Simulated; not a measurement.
# NdB6, PBE: a self-consistent calculation at fixed positions

Program: an electronic-structure code (development build), plane waves with its own PAW datasets. The cell matches entry 2311004 of the Crystallography Open Database, at 0.961 times its volume per atom.

## Input

Lengths are in Å, energies in eV and positions fractional. Keys for the starting density, mixing and convergence are left out.

```yaml
crystal:
  lattice:
    - [4.0740724, 0.0, 0.0]
    - [0.0, 4.0740724, 0.0]
    - [0.0, 0.0, 4.0740724]
  atoms:
    - { symbol: Nd, position: [0.0, 0.0, 0.0] }
    - { symbol: B, position: [0.207, 0.5, 0.5] }
    - { symbol: B, position: [0.5, 0.207, 0.5] }
    - { symbol: B, position: [0.793, 0.5, 0.5] }
    - { symbol: B, position: [0.5, 0.793, 0.5] }
    - { symbol: B, position: [0.5, 0.5, 0.207] }
    - { symbol: B, position: [0.5, 0.5, 0.793] }
kpoints:
  mp_grid: { grid: [5, 5, 5], shift: [0.0, 0.0, 0.0] }
magnetization:
  spin_polarized: true
scf:
  occupations: { method: fermi_dirac }
hamiltonian:
  pseudopotentials: { kind: paw }
  xc: pbe
basis:
  ecutwfc: 420
```

## Result

- Free energy: -8269.8607 eV per cell, -1181.4087 eV per atom (its zero depends on the PAW datasets)
- Energy extrapolated to zero smearing: -8269.7937 eV per cell
- Valence electrons: 32
- k-points at the start of the run: 63 (the crystal's symmetry wasn't imposed)
- Spin: collinear
- Total spin moment of the cell: about 3.4 μB

Electrons near each atom are the smooth valence density's integral over a sphere (radii in Å: Nd 1.40, B 1.15). The spheres may overlap, only waves up to 11 Å⁻¹ are summed, and the values aren't ionic charges. The spin moments are the program's own, from other spheres that don't overlap.

| Atom | Electrons | Spin moment, μB |
|---|---|---|
| Nd 1 | 11.55 | 3.31 |
| B 2 | 3.80 | 0.00 |
| B 3 | 3.80 | 0.00 |
| B 4 | 3.80 | 0.00 |
| B 5 | 3.80 | 0.00 |
| B 6 | 3.80 | 0.00 |
| B 7 | 3.80 | 0.00 |

Long-wave Fourier components of the smooth valence density, as its integral over the cell times exp(-iG·r), in electrons:

| h k l | d, Å | Re | Im |
|---|---|---|---|
| 0 0 1 | 4.074 | 1.92 | 0.00 |
| 0 1 0 | 4.074 | 1.92 | 0.00 |
| 1 0 0 | 4.074 | 1.92 | 0.00 |
| 0 1 1 | 2.881 | 7.52 | 0.00 |
| 0 1 -1 | 2.881 | 7.52 | 0.00 |
| 1 0 1 | 2.881 | 7.52 | 0.00 |
| 1 0 -1 | 2.881 | 7.52 | 0.00 |
| 1 1 0 | 2.881 | 7.52 | 0.00 |
| 1 -1 0 | 2.881 | 7.52 | 0.00 |
| 1 1 1 | 2.352 | 6.10 | 0.00 |
| 1 1 -1 | 2.352 | 6.09 | 0.00 |
| 1 -1 1 | 2.352 | 6.09 | 0.00 |
| 1 -1 -1 | 2.352 | 6.09 | 0.00 |
| 0 0 2 | 2.037 | 4.75 | 0.00 |

This state isn't known to be the ground state. An open f shell has many self-consistent states, and a run often ends in a higher one.
